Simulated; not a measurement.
# Te2OsLaSc5, a composed functional: a self-consistent calculation at fixed positions

Program: an electronic-structure code (development build), plane waves with its own PAW datasets. The cell is a crystal's, with a point defect. It was generated, and needn't be a real material.

## Input

Lengths are in Å, energies in eV and positions fractional. Keys for the starting density, mixing and convergence are left out.

```yaml
crystal:
  lattice:
    - [7.877788, -0.106861, -0.178308]
    - [-4.031438, 6.984309, -0.029237]
    - [-0.090334, -0.069258, 4.051558]
  atoms:
    - { symbol: Te, position: [0.332264, 0.666221, 0.006254] }
    - { symbol: Te, position: [0.662752, 0.333445, 0.01572] }
    - { symbol: Os, position: [0.001179, 0.001735, 0.515448] }
    - { symbol: La, position: [0.612789, 0.002636, 0.502922] }
    - { symbol: Sc, position: [0.384318, 0.384285, 0.500469] }
    - { symbol: Sc, position: [0.001911, 0.616122, 0.502899] }
    - { symbol: Sc, position: [0.241663, 0.00168, 0.998159] }
    - { symbol: Sc, position: [0.763491, 0.763554, 0.011331] }
    - { symbol: Sc, position: [0.00423, 0.237655, 0.990896] }
kpoints:
  mp_grid: { grid: [3, 3, 5], shift: [0.0, 0.0, 0.0] }
magnetization:
  spin_polarized: false
scf:
  occupations: { method: fermi_dirac }
  lower_state_search: "off"
hamiltonian:
  pseudopotentials: { kind: paw }
  xc:
    exchange: { pbe: { weight: 1.0, kappa: 1.109, mu: 0.1113 } }
    correlation: pbesol
basis:
  ecutwfc: 420
```

## Result

- Free energy: -41713.4410 eV per cell, -4634.8268 eV per atom (its zero depends on the PAW datasets)
- Energy extrapolated to zero smearing: -41713.2754 eV per cell
- Valence electrons: 114
- k-points at the start of the run: 23
- Spin: not polarised

Electrons near each atom are the smooth valence density's integral over a sphere (radii in Å: Te 1.40, Os 1.40, La 1.40, Sc 1.40). The spheres may overlap, only waves up to 11 Å⁻¹ are summed, and the values aren't ionic charges.

| Atom | Electrons |
|---|---|
| Te 1 | 14.22 |
| Te 2 | 14.22 |
| Os 3 | 14.83 |
| La 4 | 8.35 |
| Sc 5 | 9.39 |
| Sc 6 | 9.38 |
| Sc 7 | 9.59 |
| Sc 8 | 9.58 |
| Sc 9 | 9.59 |

Long-wave Fourier components of the smooth valence density, as its integral over the cell times exp(-iG·r), in electrons:

| h k l | d, Å | Re | Im |
|---|---|---|---|
| 1 -1 0 | 6.926 | 7.34 | -0.88 |
| 0 1 0 | 6.926 | 5.92 | -0.41 |
| 1 0 0 | 6.761 | 6.71 | -1.39 |
| 0 0 1 | 4.047 | 13.2 | -0.20 |
| 1 -2 0 | 4.032 | 18.8 | 3.05 |
| 2 -1 0 | 3.935 | 17.8 | -0.84 |
| 1 1 0 | 3.934 | 18.3 | 2.84 |
| 1 0 -1 | 3.562 | -12.3 | -1.11 |
| 0 1 -1 | 3.549 | -7.73 | -1.72 |
| 1 -1 -1 | 3.529 | -9.56 | 0.08 |
| 2 -2 0 | 3.463 | 1.46 | 2.37 |
| 0 2 0 | 3.463 | -0.49 | -0.46 |
| 1 -1 1 | 3.460 | -11.2 | 2.40 |
| 0 1 1 | 3.442 | -6.82 | 1.92 |

This state isn't known to be the ground state.
